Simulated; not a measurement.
# Ge4Al4Nd2, PBE: a self-consistent calculation at fixed positions

Program: an electronic-structure code (development build), plane waves with its own PAW datasets. The cell is strained, with displaced atoms. It was generated, and needn't be a real material.

## Input

Lengths are in Å, energies in eV and positions fractional. Keys for the starting density, mixing and convergence are left out.

```yaml
crystal:
  lattice:
    - [6.336509, 3.654128, -0.014796]
    - [-2.115058, 3.659131, -0.009911]
    - [-0.003909, -0.020573, 6.763011]
  atoms:
    - { symbol: Ge, position: [0.208603, 0.517539, 0.261991] }
    - { symbol: Ge, position: [0.657105, 0.98623, 0.259908] }
    - { symbol: Ge, position: [0.333445, 0.010142, 0.731558] }
    - { symbol: Ge, position: [0.836084, 0.521633, 0.738108] }
    - { symbol: Al, position: [0.176373, 0.462747, 0.647871] }
    - { symbol: Al, position: [0.655818, 0.979136, 0.658417] }
    - { symbol: Al, position: [0.338446, 0.988602, 0.364149] }
    - { symbol: Al, position: [0.839574, 0.515813, 0.364241] }
    - { symbol: Nd, position: [0.982593, 0.001262, 0.008526], spin: 3.0 }
    - { symbol: Nd, position: [0.501146, 0.505398, 0.971582], spin: 3.0 }
kpoints:
  mp_grid: { grid: [3, 4, 3], shift: [0.5, 0.0, 0.5] }
magnetization:
  spin_polarized: true
scf:
  occupations: { method: cold, width: 0.0805 }
hamiltonian:
  pseudopotentials: { kind: paw }
  xc: pbe
basis:
  ecutwfc: 420
```

## Result

- Free energy: -33995.1864 eV per cell, -3399.5186 eV per atom (its zero depends on the PAW datasets)
- Energy extrapolated to zero smearing: -33995.1842 eV per cell
- Valence electrons: 96
- k-points at the start of the run: 19
- Spin: collinear
- Total spin moment of the cell: about 7.1 μB

Electrons near each atom are the smooth valence density's integral over a sphere (radii in Å: Ge 1.40, Al 1.40, Nd 1.40). The spheres may overlap, only waves up to 11 Å⁻¹ are summed, and the values aren't ionic charges. The spin moments are the program's own, from other spheres that don't overlap.

| Atom | Electrons | Spin moment, μB |
|---|---|---|
| Ge 1 | 13.23 | -0.01 |
| Ge 2 | 13.21 | -0.01 |
| Ge 3 | 13.39 | -0.01 |
| Ge 4 | 13.28 | -0.01 |
| Al 5 | 2.22 | 0.01 |
| Al 6 | 2.21 | 0.01 |
| Al 7 | 2.38 | 0.00 |
| Al 8 | 2.07 | 0.00 |
| Nd 9 | 11.60 | 3.30 |
| Nd 10 | 11.66 | 3.27 |

Long-wave Fourier components of the smooth valence density, as its integral over the cell times exp(-iG·r), in electrons:

| h k l | d, Å | Re | Im |
|---|---|---|---|
| 1 0 0 | 7.315 | -3.98 | -0.59 |
| 0 0 1 | 6.763 | 13.8 | 1.68 |
| 1 0 -1 | 4.976 | 1.99 | 0.90 |
| 1 0 1 | 4.956 | -0.89 | 3.20 |
| 0 1 0 | 4.226 | 0.12 | 3.42 |
| 1 -1 0 | 3.661 | -3.43 | 1.30 |
| 1 1 0 | 3.658 | -7.05 | 2.11 |
| 2 0 0 | 3.657 | -9.73 | 5.37 |
| 0 1 -1 | 3.592 | -1.66 | 1.81 |
| 0 1 1 | 3.576 | 1.29 | -1.83 |
| 0 0 2 | 3.381 | -27.1 | 0.88 |
| 1 1 -1 | 3.226 | -15.9 | 4.33 |
| 2 0 -1 | 3.223 | 46.6 | -3.20 |
| 1 -1 1 | 3.222 | 51.0 | 2.67 |

This state isn't known to be the ground state. An open f shell has many self-consistent states, and a run often ends in a higher one.
